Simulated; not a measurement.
# In5CdHo, PBE: a self-consistent calculation at fixed positions

Program: an electronic-structure code (development build), plane waves with its own PAW datasets. The cell is a known structure type with other elements put in, at an estimated volume. It was generated, and needn't be a real material.

## Input

Lengths are in Å, energies in eV and positions fractional. Keys for the starting density, mixing and convergence are left out.

```yaml
crystal:
  lattice:
    - [4.68770647, 0.0, 0.0]
    - [0.0, 4.68770647, 0.0]
    - [0.0, 0.0, 7.64033305]
  atoms:
    - { symbol: In, position: [0.0, 0.5, 0.3051] }
    - { symbol: In, position: [0.5, 0.0, 0.3051] }
    - { symbol: In, position: [0.0, 0.5, 0.6949] }
    - { symbol: In, position: [0.5, 0.0, 0.6949] }
    - { symbol: Cd, position: [0.0, 0.0, 0.5] }
    - { symbol: In, position: [0.5, 0.5, 0.0] }
    - { symbol: Ho, position: [0.0, 0.0, 0.0], spin: 4.0 }
kpoints:
  mp_grid: { grid: [4, 4, 3], shift: [0.0, 0.0, 0.5] }
magnetization:
  spin_polarized: true
scf:
  occupations: { method: fermi_dirac }
hamiltonian:
  pseudopotentials: { kind: paw }
  xc: pbe
basis:
  ecutwfc: 420
```

## Result

- Free energy: -47563.5266 eV per cell, -6794.7895 eV per atom (its zero depends on the PAW datasets)
- Energy extrapolated to zero smearing: -47563.4385 eV per cell
- Valence electrons: 106
- k-points at the start of the run: 26 (the crystal's symmetry wasn't imposed)
- Spin: collinear
- Total spin moment of the cell: about 3.5 μB

Electrons near each atom are the smooth valence density's integral over a sphere (radii in Å: In 1.40, Cd 1.40, Ho 1.40). The spheres may overlap, only waves up to 11 Å⁻¹ are summed, and the values aren't ionic charges. The spin moments are the program's own, from other spheres that don't overlap.

| Atom | Electrons | Spin moment, μB |
|---|---|---|
| In 1 | 11.53 | 0.00 |
| In 2 | 11.53 | 0.00 |
| In 3 | 11.53 | 0.00 |
| In 4 | 11.53 | 0.00 |
| Cd 5 | 19.09 | 0.00 |
| In 6 | 11.45 | -0.01 |
| Ho 7 | 18.89 | 3.46 |

Long-wave Fourier components of the smooth valence density, as its integral over the cell times exp(-iG·r), in electrons:

| h k l | d, Å | Re | Im |
|---|---|---|---|
| 0 0 1 | 7.640 | -3.51 | 0.00 |
| 0 1 0 | 4.688 | 23.6 | 0.00 |
| 1 0 0 | 4.688 | 23.6 | 0.00 |
| 0 1 1 | 3.996 | -9.18 | 0.00 |
| 0 1 -1 | 3.996 | -9.18 | 0.00 |
| 1 0 1 | 3.996 | -9.18 | 0.00 |
| 1 0 -1 | 3.996 | -9.18 | 0.00 |
| 0 0 2 | 3.820 | 12.1 | 0.00 |
| 1 1 0 | 3.315 | 4.05 | 0.00 |
| 1 -1 0 | 3.315 | 4.05 | 0.00 |
| 1 1 1 | 3.041 | 18.0 | 0.00 |
| 1 1 -1 | 3.041 | 18.0 | 0.00 |
| 1 -1 1 | 3.041 | 18.0 | 0.00 |
| 1 -1 -1 | 3.041 | 18.0 | 0.00 |

This state isn't known to be the ground state. An open f shell has many self-consistent states, and a run often ends in a higher one.
